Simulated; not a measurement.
# Sr6Ga2N6, a composed functional: a self-consistent calculation at fixed positions

Program: an electronic-structure code (development build), plane waves with its own PAW datasets. The cell is strained, with displaced atoms. It was generated, and needn't be a real material.

## Input

Lengths are in Å, energies in eV and positions fractional. Keys for the starting density, mixing and convergence are left out.

```yaml
crystal:
  lattice:
    - [7.503202, 0.011922, -0.095899]
    - [-3.741276, 6.57639, 0.161353]
    - [-0.068409, 0.09341, 5.490692]
  atoms:
    - { symbol: Sr, position: [0.350969, 0.280726, 0.234351] }
    - { symbol: Sr, position: [0.082159, 0.367296, 0.750376] }
    - { symbol: Sr, position: [0.714252, 0.0821, 0.237146] }
    - { symbol: Sr, position: [0.652001, 0.726049, 0.751953] }
    - { symbol: Sr, position: [0.937318, 0.642507, 0.249673] }
    - { symbol: Sr, position: [0.289216, 0.934315, 0.732085] }
    - { symbol: Ga, position: [0.32491, 0.660055, 0.245144] }
    - { symbol: Ga, position: [0.669905, 0.329554, 0.749684] }
    - { symbol: "N", position: [0.089208, 0.396377, 0.24895] }
    - { symbol: "N", position: [0.698104, 0.096876, 0.755522] }
    - { symbol: "N", position: [0.598327, 0.688343, 0.253015] }
    - { symbol: "N", position: [0.909845, 0.610777, 0.762278] }
    - { symbol: "N", position: [0.307701, 0.918375, 0.246871] }
    - { symbol: "N", position: [0.397366, 0.307911, 0.754756] }
kpoints:
  mp_grid: { grid: [3, 3, 4], shift: [0.0, 0.5, 0.5] }
magnetization:
  spin_polarized: false
scf:
  occupations: { method: fermi_dirac, width: 0.1141 }
  lower_state_search: "off"
hamiltonian:
  pseudopotentials: { kind: paw }
  xc: { exchange: b88, correlation: vwn5 }
basis:
  ecutwfc: 420
```

## Result

- Free energy: -31618.6547 eV per cell, -2258.4753 eV per atom (its zero depends on the PAW datasets)
- Energy extrapolated to zero smearing: -31618.6536 eV per cell
- Valence electrons: 116
- k-points at the start of the run: 18
- Spin: not polarised

Electrons near each atom are the smooth valence density's integral over a sphere (radii in Å: Sr 1.40, Ga 1.40, N 1.02). The spheres may overlap, only waves up to 11 Å⁻¹ are summed, and the values aren't ionic charges.

| Atom | Electrons |
|---|---|
| Sr 1 | 8.15 |
| Sr 2 | 8.13 |
| Sr 3 | 8.13 |
| Sr 4 | 8.14 |
| Sr 5 | 8.16 |
| Sr 6 | 8.14 |
| Ga 7 | 12.72 |
| Ga 8 | 12.77 |
| N 9 | 4.83 |
| N 10 | 4.83 |
| N 11 | 4.75 |
| N 12 | 4.77 |
| N 13 | 4.77 |
| N 14 | 4.78 |

Long-wave Fourier components of the smooth valence density, as the integral over the cell of the density times exp(-iG·r), in electrons:

| h k l | d, Å | Re | Im |
|---|---|---|---|
| 0 1 0 | 6.579 | -13.8 | -1.00 |
| 1 0 0 | 6.527 | -12.7 | -0.97 |
| 1 -1 0 | 6.506 | -14.9 | -0.26 |
| 0 0 1 | 5.487 | 1.66 | 0.00 |
| 0 1 1 | 4.287 | 16.4 | -0.01 |
| 1 -1 -1 | 4.277 | -17.0 | 0.11 |
| 1 0 -1 | 4.211 | 18.5 | 1.06 |
| 1 0 1 | 4.190 | -19.0 | 0.05 |
| 0 1 -1 | 4.145 | -17.6 | -1.65 |
| 1 -1 1 | 4.116 | 17.5 | 1.13 |
| 1 1 0 | 3.793 | -5.54 | 2.07 |
| 1 -2 0 | 3.780 | -4.31 | -2.68 |
| 2 -1 0 | 3.751 | -4.57 | -0.58 |
| 0 2 0 | 3.290 | -15.0 | -1.25 |

This state isn't known to be the ground state.
